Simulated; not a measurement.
# LaF, PBE0 with spin-orbit coupling: a self-consistent calculation at fixed positions

Program: an electronic-structure code (development build), plane waves with its own PAW datasets. The cell is a known structure type with other elements put in, at an estimated volume. It was generated, and needn't be a real material.

## Input

Lengths are in Å, energies in eV and positions fractional. Keys for the starting density, mixing and convergence are left out.

```yaml
crystal:
  lattice:
    - [0.0, 2.679068, 2.679068]
    - [2.679068, 0.0, 2.679068]
    - [2.679068, 2.679068, 0.0]
  atoms:
    - { symbol: La, position: [0.0, 0.0, 0.0] }
    - { symbol: F, position: [0.5, 0.5, 0.5] }
kpoints:
  mp_grid: { grid: [4, 4, 4], shift: [0, 0, 0] }
magnetization:
  noncollinear: true
  spin_orbit: true
scf:
  occupations: { method: fermi_dirac }
hamiltonian:
  pseudopotentials: { kind: paw_fr }
  xc: pbe0
basis:
  ecutwfc: 420
```

## Result

The hybrid ran on the mesh above. Its free energy and density were then corrected to a 6×6×6 mesh, by adding the change that a PBE run showed between the two meshes.

- Free energy: -7061.9840 eV per cell, -3530.9920 eV per atom (its zero depends on the PAW datasets)
- Valence electrons: 18
- k-points at the start of the run: 8
- Spin: spinor wavefunctions, with every site's spin moment under 0.01 μB

Electrons near each atom are the smooth valence density's integral over a sphere (radii in Å: La 1.40, F 0.96). The spheres may overlap, only waves up to 11 Å⁻¹ are summed, and the values aren't ionic charges.

| Atom | Electrons |
|---|---|
| La 1 | 8.25 |
| F 2 | 6.74 |

Long-wave Fourier components of the smooth valence density, as its integral over the cell times exp(-iG·r), in electrons:

| h k l | d, Å | Re | Im |
|---|---|---|---|
| 0 0 1 | 3.094 | -1.34 | 0.00 |
| 0 1 0 | 3.094 | -1.34 | 0.00 |
| 1 0 0 | 3.094 | -1.34 | 0.00 |
| 1 1 1 | 3.094 | -1.34 | 0.00 |
| 0 1 1 | 2.679 | 8.22 | 0.00 |
| 1 0 1 | 2.679 | 8.22 | 0.00 |
| 1 1 0 | 2.679 | 8.22 | 0.00 |
| 0 1 -1 | 1.894 | 4.91 | 0.00 |
| 1 0 -1 | 1.894 | 4.91 | 0.00 |
| 1 1 2 | 1.894 | 4.91 | 0.00 |
| 1 2 1 | 1.894 | 4.91 | 0.00 |
| 1 -1 0 | 1.894 | 4.91 | 0.00 |
| 2 1 1 | 1.894 | 4.91 | 0.00 |
| 0 1 2 | 1.615 | -2.67 | 0.00 |

A later search on this cell and these settings reached a lower state, so the state above isn't the ground state.
